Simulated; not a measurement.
# Nd4Sb4Au4, LDA: a self-consistent calculation at fixed positions

Program: an electronic-structure code (development build), plane waves with its own PAW datasets. The cell is a slab in vacuum. It was generated, and needn't be a real material.

## Input

Lengths are in Å, energies in eV and positions fractional. Keys for the starting density, mixing and convergence are left out.

```yaml
crystal:
  lattice:
    - [4.40937, 0.0, 0.0]
    - [-3.738531, 16.732351, 0.0]
    - [0.0, 0.0, 20.2659846]
  atoms:
    - { symbol: Nd, position: [0.553279, 0.049469, 0.57488407] }
    - { symbol: Nd, position: [0.773983, 0.522559, 0.48501586] }
    - { symbol: Sb, position: [0.003776, 0.117481, 0.49658188] }
    - { symbol: Sb, position: [0.368513, 0.649796, 0.51770143] }
    - { symbol: Sb, position: [0.244168, 0.404066, 0.4361834] }
    - { symbol: Sb, position: [0.442053, 0.898905, 0.46767477] }
    - { symbol: Au, position: [0.855409, 0.711762, 0.57957175] }
    - { symbol: Au, position: [0.641834, 0.173271, 0.41942201] }
    - { symbol: Au, position: [0.976688, 0.87079, 0.54664027] }
    - { symbol: Au, position: [0.268841, 0.394543, 0.58057799] }
    - { symbol: Nd, position: [0.744243, 0.297076, 0.52907828] }
    - { symbol: Nd, position: [0.911206, 0.7623, 0.4431008] }
kpoints:
  mp_grid: { grid: [4, 1, 1], shift: [0.0, 0.0, 0.0] }
magnetization:
  spin_polarized: false
scf:
  occupations: { method: fermi_dirac }
  lower_state_search: "off"
hamiltonian:
  pseudopotentials: { kind: paw }
  xc: lda
efield:
  axis: 3
  dipole_correction: true
basis:
  ecutwfc: 420
```

## Result

- Free energy: -105368.5614 eV per cell, -8780.7134 eV per atom (its zero depends on the PAW datasets)
- Energy extrapolated to zero smearing: -105367.1418 eV per cell
- Valence electrons: 192
- k-points at the start of the run: 3
- Spin: not polarised

Electrons near each atom are the smooth valence density's integral over a sphere (radii in Å: Nd 1.40, Sb 1.40, Au 1.40). The spheres may overlap, only waves up to 11 Å⁻¹ are summed, and the values aren't ionic charges.

| Atom | Electrons |
|---|---|
| Nd 1 | 11.63 |
| Nd 2 | 11.53 |
| Sb 3 | 13.30 |
| Sb 4 | 13.28 |
| Sb 5 | 13.15 |
| Sb 6 | 13.18 |
| Au 7 | 17.88 |
| Au 8 | 17.76 |
| Au 9 | 17.89 |
| Au 10 | 17.81 |
| Nd 11 | 11.51 |
| Nd 12 | 11.62 |

Long-wave Fourier components of the smooth valence density, as the integral over the cell of the density times exp(-iG·r), in electrons:

| h k l | d, Å | Re | Im |
|---|---|---|---|
| 0 0 1 | 20.266 | -177 | 9.61 |
| 0 1 0 | 16.732 | 0.77 | 4.26 |
| 0 1 1 | 12.903 | -10.3 | -7.99 |
| 0 1 -1 | 12.903 | 8.10 | -2.44 |
| 0 0 2 | 10.133 | 137 | -16.1 |
| 0 1 2 | 8.668 | 17.4 | 11.8 |
| 0 1 -2 | 8.668 | -13.7 | 3.23 |
| 0 2 0 | 8.366 | -16.9 | 9.79 |
| 0 2 1 | 7.733 | 9.28 | -7.34 |
| 0 2 -1 | 7.733 | 20.2 | -10.3 |
| 0 0 3 | 6.755 | -84.5 | 17.8 |
| 0 2 2 | 6.451 | 0.13 | 4.17 |
| 0 2 -2 | 6.451 | -17.8 | 8.09 |
| 0 1 3 | 6.264 | -20.1 | -13.8 |

This state isn't known to be the ground state. Spin polarisation was switched off, and a magnetic state may lie much lower.
